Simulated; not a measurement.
# BiPb6K2, PBEsol: a self-consistent calculation at fixed positions

Program: an electronic-structure code (development build), plane waves with its own PAW datasets. The cell is a known structure type with other elements put in, then strained and with its atoms displaced. It was generated, and needn't be a real material.

## Input

Lengths are in Å, energies in eV and positions fractional. Keys for the starting density, mixing and convergence are left out.

```yaml
crystal:
  lattice:
    - [-0.061853, 5.161641, 5.228232]
    - [5.241424, -0.025006, 5.191386]
    - [5.279077, 5.162448, -0.062659]
  atoms:
    - { symbol: Bi, position: [0.999129, 0.989184, 0.013758] }
    - { symbol: Pb, position: [0.749846, 0.270341, 0.240733] }
    - { symbol: Pb, position: [0.231325, 0.769913, 0.232034] }
    - { symbol: Pb, position: [0.254671, 0.776299, 0.736194] }
    - { symbol: Pb, position: [0.756204, 0.244152, 0.795206] }
    - { symbol: Pb, position: [0.199119, 0.23573, 0.823986] }
    - { symbol: Pb, position: [0.75672, 0.744371, 0.263465] }
    - { symbol: K, position: [0.208917, 0.274423, 0.25617] }
    - { symbol: K, position: [0.759939, 0.7718, 0.714627] }
kpoints:
  mp_grid: { grid: [3, 3, 3], shift: [0.0, 0.0, 0.0] }
magnetization:
  spin_polarized: false
scf:
  occupations: { method: gaussian, width: 0.0883 }
  lower_state_search: "off"
hamiltonian:
  pseudopotentials: { kind: paw }
  xc: pbesol
basis:
  ecutwfc: 420
```

## Result

- Free energy: -85792.0695 eV per cell, -9532.4522 eV per atom (its zero depends on the PAW datasets)
- Energy extrapolated to zero smearing: -85792.0556 eV per cell
- Valence electrons: 117
- k-points at the start of the run: 14
- Spin: not polarised

Electrons near each atom are the smooth valence density's integral over a sphere (radii in Å: Bi 1.40, Pb 1.40, K 1.40). The spheres may overlap, only waves up to 11 Å⁻¹ are summed, and the values aren't ionic charges.

| Atom | Electrons |
|---|---|
| Bi 1 | 14.02 |
| Pb 2 | 12.09 |
| Pb 3 | 12.33 |
| Pb 4 | 12.11 |
| Pb 5 | 12.26 |
| Pb 6 | 12.33 |
| Pb 7 | 12.14 |
| K 8 | 7.88 |
| K 9 | 7.87 |

Long-wave Fourier components of the smooth valence density, as its integral over the cell times exp(-iG·r), in electrons:

| h k l | d, Å | Re | Im |
|---|---|---|---|
| 0 0 1 | 6.083 | 19.0 | -2.88 |
| 1 0 0 | 6.082 | 20.5 | 0.96 |
| 0 1 0 | 6.026 | 15.2 | 0.76 |
| 1 1 1 | 5.988 | 17.5 | -0.66 |
| 0 1 1 | 5.290 | 18.8 | -5.34 |
| 1 1 0 | 5.240 | 20.4 | -6.52 |
| 1 0 1 | 5.175 | 20.4 | -4.31 |
| 1 0 -1 | 3.759 | 5.22 | -2.06 |
| 1 -1 0 | 3.708 | 2.88 | -0.30 |
| 0 1 -1 | 3.691 | 4.36 | -11.7 |
| 1 1 2 | 3.691 | 3.32 | -2.22 |
| 1 2 1 | 3.688 | 3.41 | 1.33 |
| 2 1 1 | 3.673 | 3.84 | -0.51 |
| 1 -1 -1 | 3.200 | 9.97 | 1.45 |

This state isn't known to be the ground state.
